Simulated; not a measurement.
# O6Cr2, BLYP +U with spin-orbit coupling: a self-consistent calculation at fixed positions

Program: an electronic-structure code (development build), plane waves with its own PAW datasets. The cell is strained, with displaced atoms. It was generated, and needn't be a real material.

## Input

Lengths are in Å, energies in eV and positions fractional. Keys for the starting density, mixing and convergence are left out.

```yaml
crystal:
  lattice:
    - [2.418408, 4.36495865, -0.00708882]
    - [2.36077699, -4.33270495, -0.00080362]
    - [0.00946467, 0.00421829, -5.76627536]
  atoms:
    - { symbol: O, position: [0.15140184, 0.45860072, 0.75023561] }
    - { symbol: O, position: [0.46120272, 0.14739614, 0.25025127] }
    - { symbol: Cr, position: [0.89217952, 0.1004865, 0.74859934], spin: 3, spin_axis: [0.00164, 0.00073, -1.0] }
    - { symbol: Cr, position: [0.08718709, 0.90514384, 0.2439948], spin: 3, spin_axis: [0.00164, 0.00073, -1.0] }
    - { symbol: O, position: [0.88003621, 0.88514682, 0.00441527] }
    - { symbol: O, position: [0.88922597, 0.88815735, 0.50709686] }
    - { symbol: O, position: [0.66484639, 0.20859997, 0.74446456] }
    - { symbol: O, position: [0.2041778, 0.65706652, 0.25672101] }
kpoints:
  mp_grid: { grid: [4, 4, 3], shift: [0.5, 0.5, 0.5] }
magnetization:
  noncollinear: true
  spin_orbit: true
scf:
  occupations: { method: fermi_dirac }
hamiltonian:
  pseudopotentials: { kind: paw_fr }
  xc: blyp
  hubbard:
    projectors: all-electron-ortho-atomic
    sites: [{ species: Cr, l: d, u: 1.84, j: 0.7 }]
basis:
  ecutwfc: 420
```

## Result

- Free energy: -10178.8929 eV per cell, -1272.3616 eV per atom (its zero depends on the PAW datasets)
- Energy extrapolated to zero smearing: -10178.8895 eV per cell
- Valence electrons: 64
- k-points at the start of the run: 48
- Spin: spinor wavefunctions, with every site's spin moment under 0.01 μB

Electrons near each atom are the smooth valence density's integral over a sphere (radii in Å: O 0.95, Cr 1.40). The spheres may overlap, only waves up to 11 Å⁻¹ are summed, and the values aren't ionic charges.

| Atom | Electrons |
|---|---|
| O 1 | 5.74 |
| O 2 | 5.64 |
| Cr 3 | 17.17 |
| Cr 4 | 16.42 |
| O 5 | 5.76 |
| O 6 | 5.73 |
| O 7 | 5.82 |
| O 8 | 5.61 |

Eigenvalues of the Hubbard occupation matrices (spin and orbital together):

- Cr 3 3d: 0.41 0.41 0.42 0.42 0.43 0.43 0.45 0.45 0.48 0.48
- Cr 4 3d: 0.39 0.39 0.42 0.42 0.43 0.43 0.46 0.46 0.48 0.48

Long-wave Fourier components of the smooth valence density, as its integral over the cell times exp(-iG·r), in electrons:

| h k l | d, Å | Re | Im |
|---|---|---|---|
| 0 0 1 | 5.766 | -0.09 | 0.07 |
| 1 -1 0 | 4.348 | 3.99 | 0.92 |
| 1 0 0 | 4.212 | 22.2 | 2.05 |
| 0 1 0 | 4.165 | 22.0 | 0.34 |
| 1 -1 1 | 3.474 | -24.3 | -1.53 |
| 1 -1 -1 | 3.470 | 25.3 | 1.04 |
| 1 0 1 | 3.407 | -17.1 | 2.97 |
| 1 0 -1 | 3.396 | 17.3 | -2.95 |
| 0 1 1 | 3.380 | 17.4 | -3.40 |
| 0 1 -1 | 3.373 | -16.9 | 4.02 |
| 0 0 2 | 2.883 | -26.3 | -1.40 |
| 2 -1 0 | 2.493 | 6.82 | 12.6 |
| 1 -2 0 | 2.464 | 6.70 | -13.7 |
| 1 -1 2 | 2.405 | 11.6 | -1.42 |

This state isn't known to be the ground state.
